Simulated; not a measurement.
# Se, a composed functional: a self-consistent calculation at fixed positions

Program: an electronic-structure code (development build), plane waves with its own PAW datasets. The system is an isolated atom, molecule or cluster in a periodic box.

## Input

Lengths are in Å, energies in eV and positions fractional. Keys for the starting density, mixing and convergence are left out.

```yaml
crystal:
  lattice:
    - [8.504716, 0.0, 0.0]
    - [0.0, 11.862409, 0.0]
    - [0.0, 0.0, 9.12712]
  atoms:
    - { symbol: Se, position: [0.870108, 0.181075, 0.002641] }
kpoints:
  mp_grid: { grid: [1, 1, 1], shift: [0.0, 0.0, 0.0] }
magnetization:
  spin_polarized: false
scf:
  occupations: { method: fermi_dirac }
  lower_state_search: "off"
hamiltonian:
  pseudopotentials: { kind: paw }
  xc: { exchange: { slater: 0.49, b88: 0.51 }, correlation: pbe }
basis:
  ecutwfc: 420
```

## Result

- Free energy: -5410.2708 eV per cell, -5410.2708 eV per atom (its zero depends on the PAW datasets)
- Energy extrapolated to zero smearing: -5410.0799 eV per cell
- Valence electrons: 16
- k-points at the start of the run: 1
- Spin: not polarised

Electrons near each atom are the smooth valence density's integral over a sphere (radii in Å: Se 1.40). The spheres may overlap, only waves up to 11 Å⁻¹ are summed, and the values aren't ionic charges.

| Atom | Electrons |
|---|---|
| Se 1 | 14.46 |

Long-wave Fourier components of the smooth valence density, as its integral over the cell times exp(-iG·r), in electrons:

| h k l | d, Å | Re | Im |
|---|---|---|---|
| 0 1 0 | 11.862 | 6.51 | -14.1 |
| 0 0 1 | 9.127 | 15.2 | -0.25 |
| 1 0 0 | 8.505 | 10.3 | 11.0 |
| 0 1 1 | 7.234 | 5.96 | -13.5 |
| 0 1 -1 | 7.234 | 6.41 | -13.3 |
| 1 1 0 | 6.912 | 13.9 | -4.63 |
| 1 -1 0 | 6.912 | -5.47 | 13.6 |
| 1 0 1 | 6.222 | 10.0 | 10.3 |
| 1 0 -1 | 6.222 | 9.66 | 10.6 |
| 0 2 0 | 5.931 | -9.20 | -10.8 |
| 1 1 1 | 5.510 | 13.2 | -4.63 |
| 1 1 -1 | 5.510 | 13.3 | -4.19 |
| 1 -1 1 | 5.510 | -5.00 | 13.0 |
| 1 -1 -1 | 5.510 | -5.43 | 12.9 |

This state isn't known to be the ground state.
